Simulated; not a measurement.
# Cr2Cl2O2, a composed functional: a self-consistent calculation at fixed positions

Program: an electronic-structure code (development build), plane waves with its own PAW datasets. The cell is a known structure type with other elements put in, at an estimated volume. It was generated, and needn't be a real material.

## Input

Lengths are in Å, energies in eV and positions fractional. Keys for the starting density, mixing and convergence are left out.

```yaml
crystal:
  lattice:
    - [3.84734149, 0.0, 0.0]
    - [0.0, 8.05804413, 0.0]
    - [0.0, 0.0, 3.36082638]
  atoms:
    - { symbol: Cr, position: [0.25, 0.11568, 0.75], spin: 3.0 }
    - { symbol: Cr, position: [0.75, 0.88432, 0.25], spin: 3.0 }
    - { symbol: Cl, position: [0.25, 0.33003, 0.25] }
    - { symbol: Cl, position: [0.75, 0.66997, 0.75] }
    - { symbol: O, position: [0.25, 0.95168, 0.25] }
    - { symbol: O, position: [0.75, 0.04832, 0.75] }
kpoints:
  mp_grid: { grid: [5, 3, 5], shift: [0, 0, 0] }
magnetization:
  spin_polarized: true
scf:
  occupations: { method: fermi_dirac }
hamiltonian:
  pseudopotentials: { kind: paw }
  xc:
    exchange: pbe
    correlation: pbe
    exx: { coeff: 0.252, omega: 0.181 }
basis:
  ecutwfc: 420
```

## Result

- Free energy: -10054.0445 eV per cell, -1675.6741 eV per atom (its zero depends on the PAW datasets)
- Energy extrapolated to zero smearing: -10054.0445 eV per cell
- Valence electrons: 54
- k-points at the start of the run: 18
- Spin: collinear
- Total spin moment of the cell: about 6.0 μB

Electrons near each atom are the smooth valence density's integral over a sphere (radii in Å: Cr 1.40, Cl 1.28, O 0.95). The spheres may overlap, only waves up to 11 Å⁻¹ are summed, and the values aren't ionic charges. The spin moments are the program's own, from other spheres that don't overlap.

| Atom | Electrons | Spin moment, μB |
|---|---|---|
| Cr 1 | 13.36 | 2.54 |
| Cr 2 | 13.36 | 2.54 |
| Cl 3 | 6.24 | -0.03 |
| Cl 4 | 6.24 | -0.03 |
| O 5 | 5.74 | -0.03 |
| O 6 | 5.74 | -0.03 |

Long-wave Fourier components of the smooth valence density, as its integral over the cell times exp(-iG·r), in electrons:

| h k l | d, Å | Re | Im |
|---|---|---|---|
| 0 1 0 | 8.058 | 24.2 | 0.00 |
| 0 2 0 | 4.029 | 5.79 | 0.00 |
| 1 1 0 | 3.472 | -17.7 | 0.00 |
| 1 -1 0 | 3.472 | 17.7 | 0.00 |
| 0 1 1 | 3.102 | 8.72 | 0.00 |
| 0 1 -1 | 3.102 | -8.72 | 0.00 |
| 1 2 0 | 2.783 | -7.41 | 0.00 |
| 1 -2 0 | 2.783 | 7.41 | 0.00 |
| 0 3 0 | 2.686 | 1.20 | 0.00 |
| 0 2 1 | 2.581 | 25.7 | 0.00 |
| 0 2 -1 | 2.581 | -25.7 | 0.00 |
| 1 0 1 | 2.531 | 3.22 | 0.00 |
| 1 0 -1 | 2.531 | -3.22 | 0.00 |
| 1 1 1 | 2.415 | 6.78 | 0.00 |

This state isn't known to be the ground state.
